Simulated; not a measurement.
# O4PB, r2SCAN: a self-consistent calculation at fixed positions

Program: an electronic-structure code (development build), plane waves with its own PAW datasets. The cell is a known structure type with other elements put in, at an estimated volume. It was generated, and needn't be a real material.

## Input

Lengths are in Å, energies in eV and positions fractional. Keys for the starting density, mixing and convergence are left out.

```yaml
crystal:
  lattice:
    - [0.0, 4.385408, 0.0]
    - [4.385408, 0.0, 0.0]
    - [2.192704, 2.192704, -3.34564]
  atoms:
    - { symbol: O, position: [0.40589, 0.29022, 0.73524] }
    - { symbol: O, position: [0.70978, 0.14113, 0.26476] }
    - { symbol: O, position: [0.85887, 0.97454, 0.73524] }
    - { symbol: O, position: [0.02546, 0.59411, 0.26476] }
    - { symbol: P, position: [0.0, 0.0, 0.0] }
    - { symbol: B, position: [0.75, 0.25, 0.5] }
kpoints:
  mp_grid: { grid: [5, 5, 5], shift: [0.0, 0.0, 0.5] }
magnetization:
  spin_polarized: false
scf:
  occupations: { method: fermi_dirac }
  lower_state_search: "off"
hamiltonian:
  pseudopotentials: { kind: paw }
  xc: r2scan
basis:
  ecutwfc: 500
```

## Result

- Free energy: -3193.5257 eV per cell, -532.2543 eV per atom (its zero depends on the PAW datasets)
- Energy extrapolated to zero smearing: -3193.5257 eV per cell
- Valence electrons: 32
- k-points at the start of the run: 21
- Spin: not polarised

Electrons near each atom are the smooth valence density's integral over a sphere (radii in Å: O 0.95, P 1.39, B 1.15). The spheres may overlap, only waves up to 11 Å⁻¹ are summed, and the values aren't ionic charges.

| Atom | Electrons |
|---|---|
| O 1 | 5.96 |
| O 2 | 5.96 |
| O 3 | 5.96 |
| O 4 | 5.96 |
| P 5 | 7.65 |
| B 6 | 5.33 |

Long-wave Fourier components of the smooth valence density, as its integral over the cell times exp(-iG·r), in electrons:

| h k l | d, Å | Re | Im |
|---|---|---|---|
| 0 1 0 | 3.668 | 4.70 | -6.51 |
| 0 1 1 | 3.668 | 4.70 | 6.51 |
| 1 0 0 | 3.668 | 4.70 | 6.51 |
| 1 0 1 | 3.668 | 4.70 | -6.51 |
| 0 0 1 | 3.346 | -1.24 | 0.00 |
| 1 1 1 | 3.101 | -1.10 | 0.00 |
| 1 -1 0 | 3.101 | -1.10 | 0.00 |
| 1 1 0 | 2.274 | 1.36 | 11.9 |
| 1 1 2 | 2.274 | 1.36 | -11.9 |
| 1 -1 1 | 2.274 | 1.36 | 11.9 |
| 1 -1 -1 | 2.274 | 1.36 | -11.9 |
| 0 2 1 | 2.193 | -8.14 | 0.00 |
| 2 0 1 | 2.193 | -8.14 | 0.00 |
| 0 1 2 | 1.988 | -1.69 | 2.16 |

This state isn't known to be the ground state.
